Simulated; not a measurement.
# CaB6, PBE: a self-consistent calculation at fixed positions

Program: an electronic-structure code (development build), plane waves with its own PAW datasets. The cell is disordered. It was generated, and needn't be a real material.

## Input

Lengths are in Å, energies in eV and positions fractional. Keys for the starting density, mixing and convergence are left out.

```yaml
crystal:
  lattice:
    - [5.328633, 0.418521, -0.732474]
    - [1.005441, 3.679683, -0.826396]
    - [-0.377252, -0.968825, 4.395079]
  atoms:
    - { symbol: Ca, position: [0.404631, 0.241905, 0.771911] }
    - { symbol: B, position: [0.939437, 0.393008, 0.115191] }
    - { symbol: B, position: [0.241938, 0.620968, 0.367819] }
    - { symbol: B, position: [0.68365, 0.513884, 0.433328] }
    - { symbol: B, position: [0.928768, 0.113181, 0.621585] }
    - { symbol: B, position: [0.682255, 0.942121, 0.212843] }
    - { symbol: B, position: [0.918625, 0.771536, 0.848313] }
kpoints:
  mp_grid: { grid: [4, 5, 5], shift: [0.5, 0.5, 0.0] }
magnetization:
  spin_polarized: false
scf:
  occupations: { method: fermi_dirac }
  lower_state_search: "off"
hamiltonian:
  pseudopotentials: { kind: paw }
  xc: pbe
basis:
  ecutwfc: 420
```

## Result

- Free energy: -2745.6554 eV per cell, -392.2365 eV per atom (its zero depends on the PAW datasets)
- Energy extrapolated to zero smearing: -2745.6227 eV per cell
- Valence electrons: 28
- k-points at the start of the run: 50
- Spin: not polarised

Electrons near each atom are the smooth valence density's integral over a sphere (radii in Å: Ca 1.40, B 1.15). The spheres may overlap, only waves up to 11 Å⁻¹ are summed, and the values aren't ionic charges.

| Atom | Electrons |
|---|---|
| Ca 1 | 8.68 |
| B 2 | 2.60 |
| B 3 | 2.43 |
| B 4 | 2.63 |
| B 5 | 2.69 |
| B 6 | 2.62 |
| B 7 | 2.53 |

Long-wave Fourier components of the smooth valence density, as its integral over the cell times exp(-iG·r), in electrons:

| h k l | d, Å | Re | Im |
|---|---|---|---|
| 1 0 0 | 5.019 | -2.12 | 0.29 |
| 0 0 1 | 4.060 | -0.51 | 4.47 |
| 0 1 0 | 3.370 | -0.63 | -4.87 |
| 1 1 -1 | 3.354 | 1.35 | 4.14 |
| 1 0 -1 | 3.310 | -3.01 | 3.08 |
| 0 1 -1 | 3.282 | -5.28 | -2.79 |
| 1 1 0 | 3.276 | -3.23 | 5.28 |
| 1 0 1 | 3.023 | 3.57 | -2.99 |
| 2 0 0 | 2.510 | 1.26 | 4.96 |
| 1 -1 0 | 2.482 | 2.21 | -2.90 |
| 2 1 -1 | 2.467 | -1.09 | -5.18 |
| 1 -1 1 | 2.382 | 4.64 | 2.99 |
| 2 1 0 | 2.373 | 5.17 | -2.24 |
| 2 0 -1 | 2.229 | 6.13 | -1.62 |

This state isn't known to be the ground state.
